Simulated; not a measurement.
# Hg2Lu2, PBE: a self-consistent calculation at fixed positions

Program: an electronic-structure code (development build), plane waves with its own PAW datasets. The cell is strained, with displaced atoms. It was generated, and needn't be a real material.

## Input

Lengths are in Å, energies in eV and positions fractional. Keys for the starting density, mixing and convergence are left out.

```yaml
crystal:
  lattice:
    - [3.696471, -0.1442, -3.564329]
    - [-0.002236, 3.52796, 0.141964]
    - [3.839738, 0.139728, 3.707596]
  atoms:
    - { symbol: Hg, position: [0.991778, 0.942395, 0.010925] }
    - { symbol: Hg, position: [0.514382, 0.00935, 0.513843] }
    - { symbol: Lu, position: [0.973887, 0.411005, 0.496556] }
    - { symbol: Lu, position: [0.494255, 0.483521, 0.016017] }
kpoints:
  mp_grid: { grid: [4, 5, 4], shift: [0.5, 0.5, 0.0] }
magnetization:
  spin_polarized: false
scf:
  occupations: { method: fermi_dirac }
  lower_state_search: "off"
hamiltonian:
  pseudopotentials: { kind: paw }
  xc: pbe
basis:
  ecutwfc: 420
```

## Result

- Free energy: -57093.1478 eV per cell, -14273.2869 eV per atom (its zero depends on the PAW datasets)
- Energy extrapolated to zero smearing: -57093.1016 eV per cell
- Valence electrons: 90
- k-points at the start of the run: 40
- Spin: not polarised

Electrons near each atom are the smooth valence density's integral over a sphere (radii in Å: Hg 1.40, Lu 1.40). The spheres may overlap, only waves up to 11 Å⁻¹ are summed, and the values aren't ionic charges.

| Atom | Electrons |
|---|---|
| Hg 1 | 18.72 |
| Hg 2 | 18.75 |
| Lu 3 | 22.84 |
| Lu 4 | 22.79 |

Long-wave Fourier components of the smooth valence density, as its integral over the cell times exp(-iG·r), in electrons:

| h k l | d, Å | Re | Im |
|---|---|---|---|
| 0 0 1 | 5.328 | -0.08 | -2.34 |
| 1 0 0 | 5.125 | -0.22 | 5.14 |
| 1 0 1 | 3.766 | -8.93 | -5.17 |
| 1 0 -1 | 3.625 | -8.80 | -3.60 |
| 0 1 0 | 3.520 | -7.04 | -7.67 |
| 0 1 1 | 3.015 | -3.21 | 14.9 |
| 1 -1 0 | 2.984 | 0.68 | 1.99 |
| 0 1 -1 | 2.864 | -3.09 | 9.85 |
| 1 1 0 | 2.825 | 3.12 | -2.09 |
| 0 0 2 | 2.664 | 53.5 | -5.94 |
| 1 -1 -1 | 2.632 | 51.9 | -7.89 |
| 1 -1 1 | 2.576 | 50.4 | -13.5 |
| 1 1 1 | 2.567 | 47.4 | 12.2 |
| 2 0 0 | 2.563 | 51.2 | 5.26 |

This state isn't known to be the ground state.
